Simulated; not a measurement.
# BeTe, PBE with spin-orbit coupling: a self-consistent calculation at fixed positions

Program: an electronic-structure code (development build), plane waves with its own PAW datasets. The cell is strained, with displaced atoms. It was generated, and needn't be a real material.

## Input

Lengths are in Å, energies in eV and positions fractional. Keys for the starting density, mixing and convergence are left out.

```yaml
crystal:
  lattice:
    - [-0.014021, 2.807276, 2.764164]
    - [2.862369, -0.005793, 2.755936]
    - [2.809231, 2.74591, 0.047346]
  atoms:
    - { symbol: Be, position: [0.936041, 0.073011, 0.054756] }
    - { symbol: Te, position: [0.257016, 0.263738, 0.259153] }
kpoints:
  mp_grid: { grid: [6, 6, 6], shift: [0.5, 0.5, 0.0] }
magnetization:
  noncollinear: true
  spin_orbit: true
scf:
  occupations: { method: fermi_dirac, width: 0.0343 }
hamiltonian:
  pseudopotentials: { kind: paw_fr }
  xc: pbe
basis:
  ecutwfc: 420
```

## Result

- Free energy: -7075.8016 eV per cell, -3537.9008 eV per atom (its zero depends on the PAW datasets)
- Energy extrapolated to zero smearing: -7075.8016 eV per cell
- Valence electrons: 18
- k-points at the start of the run: 108
- Spin: spinor wavefunctions, with every site's spin moment under 0.01 μB

Electrons near each atom are the smooth valence density's integral over a sphere (radii in Å: Be 1.31, Te 1.40). The spheres may overlap, only waves up to 11 Å⁻¹ are summed, and the values aren't ionic charges.

| Atom | Electrons |
|---|---|
| Be 1 | 2.05 |
| Te 2 | 14.34 |

Long-wave Fourier components of the smooth valence density, as its integral over the cell times exp(-iG·r), in electrons:

| h k l | d, Å | Re | Im |
|---|---|---|---|
| 1 0 0 | 3.248 | 0.19 | -9.81 |
| 0 1 0 | 3.234 | -0.26 | -10.3 |
| 1 1 1 | 3.228 | 2.50 | 9.59 |
| 0 0 1 | 3.154 | 0.04 | -10.0 |
| 0 1 1 | 2.842 | -8.56 | 0.95 |
| 1 0 1 | 2.779 | -8.30 | 0.93 |
| 1 1 0 | 2.736 | -8.16 | 1.10 |
| 1 -1 0 | 2.011 | 6.01 | 0.31 |
| 1 2 1 | 1.985 | 5.71 | -1.66 |
| 2 1 1 | 1.970 | 5.63 | -1.33 |
| 1 1 2 | 1.963 | 5.66 | -1.44 |
| 1 0 -1 | 1.957 | 5.78 | 0.10 |
| 0 1 -1 | 1.930 | 5.76 | -0.18 |
| 0 2 1 | 1.719 | 0.95 | 4.67 |

This state isn't known to be the ground state.
